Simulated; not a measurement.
# Te4La2Se2, r2SCAN: a self-consistent calculation at fixed positions

Program: an electronic-structure code (development build), plane waves with its own PAW datasets. The cell is a crystal's, with a point defect. It was generated, and needn't be a real material.

## Input

Lengths are in Å, energies in eV and positions fractional. Keys for the starting density, mixing and convergence are left out.

```yaml
crystal:
  lattice:
    - [4.266657, -0.03497, 0.111377]
    - [2.236726, -12.732679, -0.029983]
    - [-0.111687, -0.029056, -4.269223]
  atoms:
    - { symbol: Te, position: [0.917749, 0.141126, 0.753098] }
    - { symbol: La, position: [0.06458, 0.865186, 0.262546] }
    - { symbol: Te, position: [0.594304, 0.852023, 0.761901] }
    - { symbol: Te, position: [0.428581, 0.142543, 0.206482] }
    - { symbol: Se, position: [0.310512, 0.416356, 0.750791] }
    - { symbol: Se, position: [0.702193, 0.594658, 0.220688] }
    - { symbol: La, position: [0.212875, 0.652587, 0.757959] }
    - { symbol: Te, position: [0.828916, 0.348405, 0.216056] }
kpoints:
  mp_grid: { grid: [4, 2, 4], shift: [0.0, 0.0, 0.5] }
magnetization:
  spin_polarized: false
scf:
  occupations: { method: fermi_dirac, width: 0.0351 }
  lower_state_search: "off"
hamiltonian:
  pseudopotentials: { kind: paw }
  xc: r2scan
basis:
  ecutwfc: 500
```

## Result

- Free energy: -51469.9364 eV per cell, -6433.7421 eV per atom (its zero depends on the PAW datasets)
- Energy extrapolated to zero smearing: -51469.9223 eV per cell
- Valence electrons: 118
- k-points at the start of the run: 16
- Spin: not polarised

Electrons near each atom are the smooth valence density's integral over a sphere (radii in Å: Te 1.40, La 1.40, Se 1.40). The spheres may overlap, only waves up to 11 Å⁻¹ are summed, and the values aren't ionic charges.

| Atom | Electrons |
|---|---|
| Te 1 | 14.04 |
| La 2 | 8.31 |
| Te 3 | 14.42 |
| Te 4 | 14.06 |
| Se 5 | 14.85 |
| Se 6 | 15.07 |
| La 7 | 8.25 |
| Te 8 | 13.86 |

Long-wave Fourier components of the smooth valence density, as the integral over the cell of the density times exp(-iG·r), in electrons:

| h k l | d, Å | Re | Im |
|---|---|---|---|
| 0 1 0 | 12.713 | -5.88 | -7.23 |
| 0 2 0 | 6.356 | -5.61 | -1.13 |
| 0 0 1 | 4.264 | 9.12 | 1.04 |
| 0 3 0 | 4.238 | -17.3 | -4.98 |
| 1 1 0 | 4.215 | -1.65 | -6.03 |
| 1 0 0 | 4.192 | -6.27 | 9.65 |
| 0 1 1 | 4.061 | -6.55 | 3.23 |
| 0 1 -1 | 4.026 | 3.91 | -8.61 |
| 1 2 0 | 3.834 | -0.10 | -4.61 |
| 1 -1 0 | 3.782 | 3.84 | 6.73 |
| 0 2 1 | 3.565 | -12.5 | -1.85 |
| 0 2 -1 | 3.518 | 10.9 | -3.71 |
| 1 3 0 | 3.294 | -8.75 | 1.37 |
| 1 -2 0 | 3.240 | -7.13 | -3.40 |

This state isn't known to be the ground state.
